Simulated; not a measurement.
# SrGa4, r2SCAN: a self-consistent calculation at fixed positions

Program: an electronic-structure code (development build), plane waves with its own PAW datasets. The cell is strained, with displaced atoms. It was generated, and needn't be a real material.

## Input

Lengths are in Å, energies in eV and positions fractional. Keys for the starting density, mixing and convergence are left out.

```yaml
crystal:
  lattice:
    - [-0.03061, 4.266767, 0.175159]
    - [4.524432, -0.03061, 0.119954]
    - [2.102208, 1.90678, -5.084572]
  atoms:
    - { symbol: Sr, position: [0.00211, 0.962838, 0.077089] }
    - { symbol: Ga, position: [0.7813, 0.169381, 0.505562] }
    - { symbol: Ga, position: [0.262929, 0.747728, 0.456849] }
    - { symbol: Ga, position: [0.435508, 0.409945, 0.234575] }
    - { symbol: Ga, position: [0.602911, 0.622316, 0.8012] }
kpoints:
  mp_grid: { grid: [5, 4, 4], shift: [0.5, 0.5, 0.5] }
magnetization:
  spin_polarized: false
scf:
  occupations: { method: fermi_dirac, width: 0.0108 }
  lower_state_search: "off"
hamiltonian:
  pseudopotentials: { kind: paw }
  xc: r2scan
basis:
  ecutwfc: 500
```

## Result

- Free energy: -18716.7950 eV per cell, -3743.3590 eV per atom (its zero depends on the PAW datasets)
- Energy extrapolated to zero smearing: -18716.7945 eV per cell
- Valence electrons: 62
- k-points at the start of the run: 40
- Spin: not polarised

Electrons near each atom are the smooth valence density's integral over a sphere (radii in Å: Sr 1.40, Ga 1.40). The spheres may overlap, only waves up to 11 Å⁻¹ are summed, and the values aren't ionic charges.

| Atom | Electrons |
|---|---|
| Sr 1 | 8.19 |
| Ga 2 | 12.13 |
| Ga 3 | 12.16 |
| Ga 4 | 12.43 |
| Ga 5 | 12.20 |

Long-wave Fourier components of the smooth valence density, as the integral over the cell of the density times exp(-iG·r), in electrons:

| h k l | d, Å | Re | Im |
|---|---|---|---|
| 0 0 1 | 5.213 | -11.0 | -6.60 |
| 0 1 0 | 4.232 | -5.40 | 4.52 |
| 0 1 1 | 4.065 | -11.6 | 1.14 |
| 1 0 0 | 4.058 | -10.6 | 1.96 |
| 1 0 1 | 3.832 | -12.5 | 0.43 |
| 1 -1 0 | 3.125 | 6.68 | 5.40 |
| 1 1 1 | 3.072 | 3.75 | -11.6 |
| 0 1 -1 | 2.831 | 4.25 | 1.92 |
| 1 0 -1 | 2.807 | 10.9 | 1.48 |
| 1 1 0 | 2.766 | 27.3 | 1.60 |
| 1 -1 -1 | 2.707 | 24.5 | -6.86 |
| 0 1 2 | 2.684 | 9.58 | -5.67 |
| 1 -1 1 | 2.655 | 18.6 | -6.98 |
| 0 0 2 | 2.607 | 2.64 | 4.04 |

This state isn't known to be the ground state.
